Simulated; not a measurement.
# NiTiO2, r2SCAN +U: a self-consistent calculation at fixed positions

Program: an electronic-structure code (development build), plane waves with its own PAW datasets. The cell is a known structure type with other elements put in, at an estimated volume. It was generated, and needn't be a real material.

## Input

Lengths are in Å, energies in eV and positions fractional. Keys for the starting density, mixing and convergence are left out.

```yaml
crystal:
  lattice:
    - [0.77261936, -2.9419003, 0.0]
    - [0.0, 1.57240194, -2.6037097]
    - [5.21465141, 2.9419003, 0.0]
  atoms:
    - { symbol: Ni, position: [0.0, 0.0, 0.0], spin: 2.0 }
    - { symbol: Ti, position: [0.5, 0.5, 0.5], spin: 1.0 }
    - { symbol: O, position: [0.11111, 0.88889, 0.33333], spin: 0.0 }
    - { symbol: O, position: [0.88889, 0.11111, 0.66667], spin: 0.0 }
kpoints:
  mp_grid: { grid: [7, 7, 3], shift: [0.0, 0.0, 0.5] }
magnetization:
  spin_polarized: true
scf:
  occupations: { method: cold, width: 0.0536 }
hamiltonian:
  pseudopotentials: { kind: paw }
  xc: r2scan
  hubbard:
    projectors: all-electron-ortho-atomic
    sites:
      - { species: Ti, l: d, u_eff: 2.91 }
      - { species: O, l: p, u_eff: 2.11 }
basis:
  ecutwfc: 500
```

## Result

- Free energy: -9486.4104 eV per cell, -2371.6026 eV per atom (its zero depends on the PAW datasets)
- Energy extrapolated to zero smearing: -9486.4104 eV per cell
- Valence electrons: 42
- k-points at the start of the run: 44
- Spin: collinear
- Total spin moment of the cell: about 0.0 μB

Electrons near each atom are the smooth valence density's integral over a sphere (radii in Å: Ni 1.38, Ti 1.40, O 0.95). The spheres may overlap, only waves up to 11 Å⁻¹ are summed, and the values aren't ionic charges. The spin moments are the program's own, from other spheres that don't overlap.

| Atom | Electrons | Spin moment, μB |
|---|---|---|
| Ni 1 | 17.57 | 0.94 |
| Ti 2 | 11.71 | -0.62 |
| O 3 | 5.89 | 0.00 |
| O 4 | 5.89 | 0.00 |

Long-wave Fourier components of the smooth valence density, as its integral over the cell times exp(-iG·r), in electrons:

| h k l | d, Å | Re | Im |
|---|---|---|---|
| 0 0 1 | 5.724 | 0.82 | 0.00 |
| 0 0 2 | 2.862 | 15.8 | 0.00 |
| 1 -1 -1 | 2.604 | 12.4 | 0.00 |
| 0 1 0 | 2.604 | 12.4 | 0.00 |
| 1 0 0 | 2.604 | 12.4 | 0.00 |
| 0 1 1 | 2.518 | 20.0 | 0.00 |
| 1 0 -1 | 2.518 | 20.0 | 0.00 |
| 1 -1 0 | 2.518 | 20.0 | 0.00 |
| 0 1 -1 | 2.245 | 10.3 | 0.00 |
| 1 0 1 | 2.245 | 10.3 | 0.00 |
| 1 -1 -2 | 2.245 | 10.3 | 0.00 |
| 0 1 2 | 2.090 | -0.33 | 0.00 |
| 1 0 -2 | 2.090 | -0.33 | 0.00 |
| 1 -1 1 | 2.090 | -0.33 | 0.00 |

This state isn't known to be the ground state.
